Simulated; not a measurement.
# Lu2Sr2Cu2S6, a composed functional: a self-consistent calculation at fixed positions

Program: an electronic-structure code (development build), plane waves with its own PAW datasets. The cell is a known structure type with other elements put in, at an estimated volume. It was generated, and needn't be a real material.

## Input

Lengths are in Å, energies in eV and positions fractional. Keys for the starting density, mixing and convergence are left out.

```yaml
crystal:
  lattice:
    - [3.893344, 0.0, 0.0]
    - [1.946672, -6.426508, 0.0]
    - [0.0, 0.0, -10.011575]
  atoms:
    - { symbol: Lu, position: [0.0, 0.0, 0.0] }
    - { symbol: Lu, position: [0.0, 0.0, 0.5] }
    - { symbol: Sr, position: [0.74764, 0.50472, 0.75] }
    - { symbol: Sr, position: [0.25236, 0.49528, 0.25] }
    - { symbol: Cu, position: [0.47116, 0.05768, 0.75] }
    - { symbol: Cu, position: [0.52884, 0.94232, 0.25] }
    - { symbol: S, position: [0.3642, 0.2716, 0.9342] }
    - { symbol: S, position: [0.6358, 0.7284, 0.4342] }
    - { symbol: S, position: [0.6358, 0.7284, 0.0658] }
    - { symbol: S, position: [0.3642, 0.2716, 0.5658] }
    - { symbol: S, position: [0.0755, 0.849, 0.75] }
    - { symbol: S, position: [0.9245, 0.151, 0.25] }
kpoints:
  mp_grid: { grid: [5, 3, 2], shift: [0.5, 0.0, 0.0] }
magnetization:
  spin_polarized: false
scf:
  occupations: { method: fermi_dirac }
  lower_state_search: "off"
hamiltonian:
  pseudopotentials: { kind: paw }
  xc: { exchange: rpbe, correlation: lda }
basis:
  ecutwfc: 420
```

## Result

- Free energy: -55721.3420 eV per cell, -4643.4452 eV per atom (its zero depends on the PAW datasets)
- Energy extrapolated to zero smearing: -55721.3420 eV per cell
- Valence electrons: 144
- k-points at the start of the run: 16
- Spin: not polarised

Electrons near each atom are the smooth valence density's integral over a sphere (radii in Å: Lu 1.40, Sr 1.40, Cu 1.40, S 1.32). The spheres may overlap, only waves up to 11 Å⁻¹ are summed, and the values aren't ionic charges.

| Atom | Electrons |
|---|---|
| Lu 1 | 22.92 |
| Lu 2 | 22.92 |
| Sr 3 | 8.01 |
| Sr 4 | 8.01 |
| Cu 5 | 18.85 |
| Cu 6 | 18.85 |
| S 7 | 5.53 |
| S 8 | 5.53 |
| S 9 | 5.53 |
| S 10 | 5.53 |
| S 11 | 5.62 |
| S 12 | 5.62 |

Long-wave Fourier components of the smooth valence density, as its integral over the cell times exp(-iG·r), in electrons:

| h k l | d, Å | Re | Im |
|---|---|---|---|
| 0 1 0 | 6.426 | 65.4 | 0.00 |
| 0 1 1 | 5.408 | 11.7 | 0.00 |
| 0 1 -1 | 5.408 | -11.7 | 0.00 |
| 0 0 2 | 5.006 | -2.55 | 0.00 |
| 0 1 2 | 3.949 | 15.2 | 0.00 |
| 0 1 -2 | 3.949 | 15.2 | 0.00 |
| 1 0 0 | 3.726 | 3.72 | 0.00 |
| 1 1 0 | 3.726 | 3.72 | 0.00 |
| 1 0 1 | 3.492 | 2.03 | 0.00 |
| 1 0 -1 | 3.492 | -2.03 | 0.00 |
| 1 1 1 | 3.492 | -2.03 | 0.00 |
| 1 1 -1 | 3.492 | 2.03 | 0.00 |
| 0 2 0 | 3.213 | 54.4 | 0.00 |
| 0 2 1 | 3.059 | 13.5 | 0.00 |

This state isn't known to be the ground state.
